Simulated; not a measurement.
# Te2B14, a composed functional: a self-consistent calculation at fixed positions

Program: an electronic-structure code (development build), plane waves with its own PAW datasets. The cell is a known structure type with other elements put in, at an estimated volume. It was generated, and needn't be a real material.

## Input

Lengths are in Å, energies in eV and positions fractional. Keys for the starting density, mixing and convergence are left out.

```yaml
crystal:
  lattice:
    - [2.691616, 0.0, 0.0]
    - [1.345808, -4.416011, 0.0]
    - [0.0, 0.0, -14.221295]
  atoms:
    - { symbol: Te, position: [0.148, 0.704, 0.75] }
    - { symbol: Te, position: [0.852, 0.296, 0.25] }
    - { symbol: B, position: [0.438, 0.124, 0.75] }
    - { symbol: B, position: [0.562, 0.876, 0.25] }
    - { symbol: B, position: [0.2448, 0.5104, 0.3546] }
    - { symbol: B, position: [0.7552, 0.4896, 0.8546] }
    - { symbol: B, position: [0.7552, 0.4896, 0.6454] }
    - { symbol: B, position: [0.2448, 0.5104, 0.1454] }
    - { symbol: B, position: [0.02, 0.96, 0.891] }
    - { symbol: B, position: [0.98, 0.04, 0.391] }
    - { symbol: B, position: [0.98, 0.04, 0.109] }
    - { symbol: B, position: [0.02, 0.96, 0.609] }
    - { symbol: B, position: [0.3577, 0.2846, 0.9874] }
    - { symbol: B, position: [0.6423, 0.7154, 0.4874] }
    - { symbol: B, position: [0.6423, 0.7154, 0.0126] }
    - { symbol: B, position: [0.3577, 0.2846, 0.5126] }
kpoints:
  mp_grid: { grid: [7, 4, 2], shift: [0.0, 0.0, 0.0] }
magnetization:
  spin_polarized: false
scf:
  occupations: { method: fermi_dirac }
  lower_state_search: "off"
hamiltonian:
  pseudopotentials: { kind: paw }
  xc: { exchange: r2scan, correlation: pbe }
basis:
  ecutwfc: 500
```

## Result

- Free energy: -16135.0312 eV per cell, -1008.4395 eV per atom (its zero depends on the PAW datasets)
- Energy extrapolated to zero smearing: -16134.9375 eV per cell
- Valence electrons: 74
- k-points at the start of the run: 30
- Spin: not polarised

Electrons near each atom are the smooth valence density's integral over a sphere (radii in Å: Te 1.40, B 1.15). The spheres may overlap, only waves up to 11 Å⁻¹ are summed, and the values aren't ionic charges.

| Atom | Electrons |
|---|---|
| Te 1 | 14.94 |
| Te 2 | 14.94 |
| B 3 | 2.59 |
| B 4 | 2.59 |
| B 5 | 2.61 |
| B 6 | 2.61 |
| B 7 | 2.61 |
| B 8 | 2.61 |
| B 9 | 2.35 |
| B 10 | 2.35 |
| B 11 | 2.35 |
| B 12 | 2.35 |
| B 13 | 2.19 |
| B 14 | 2.19 |
| B 15 | 2.19 |
| B 16 | 2.19 |

Long-wave Fourier components of the smooth valence density, as its integral over the cell times exp(-iG·r), in electrons:

| h k l | d, Å | Re | Im |
|---|---|---|---|
| 0 0 2 | 7.111 | -24.1 | 0.00 |
| 0 1 0 | 4.416 | -6.03 | 0.00 |
| 0 1 1 | 4.217 | -20.1 | 0.00 |
| 0 1 -1 | 4.217 | 20.1 | 0.00 |
| 0 1 2 | 3.751 | 5.43 | 0.00 |
| 0 1 -2 | 3.751 | 5.43 | 0.00 |
| 0 0 4 | 3.555 | 18.9 | 0.00 |
| 0 1 3 | 3.231 | 17.1 | 0.00 |
| 0 1 -3 | 3.231 | -17.1 | 0.00 |
| 0 1 4 | 2.769 | -4.25 | 0.00 |
| 0 1 -4 | 2.769 | -4.25 | 0.00 |
| 1 0 0 | 2.575 | 9.32 | 0.00 |
| 1 1 0 | 2.575 | 9.34 | 0.00 |
| 1 0 1 | 2.534 | 10.9 | 0.00 |

This state isn't known to be the ground state.
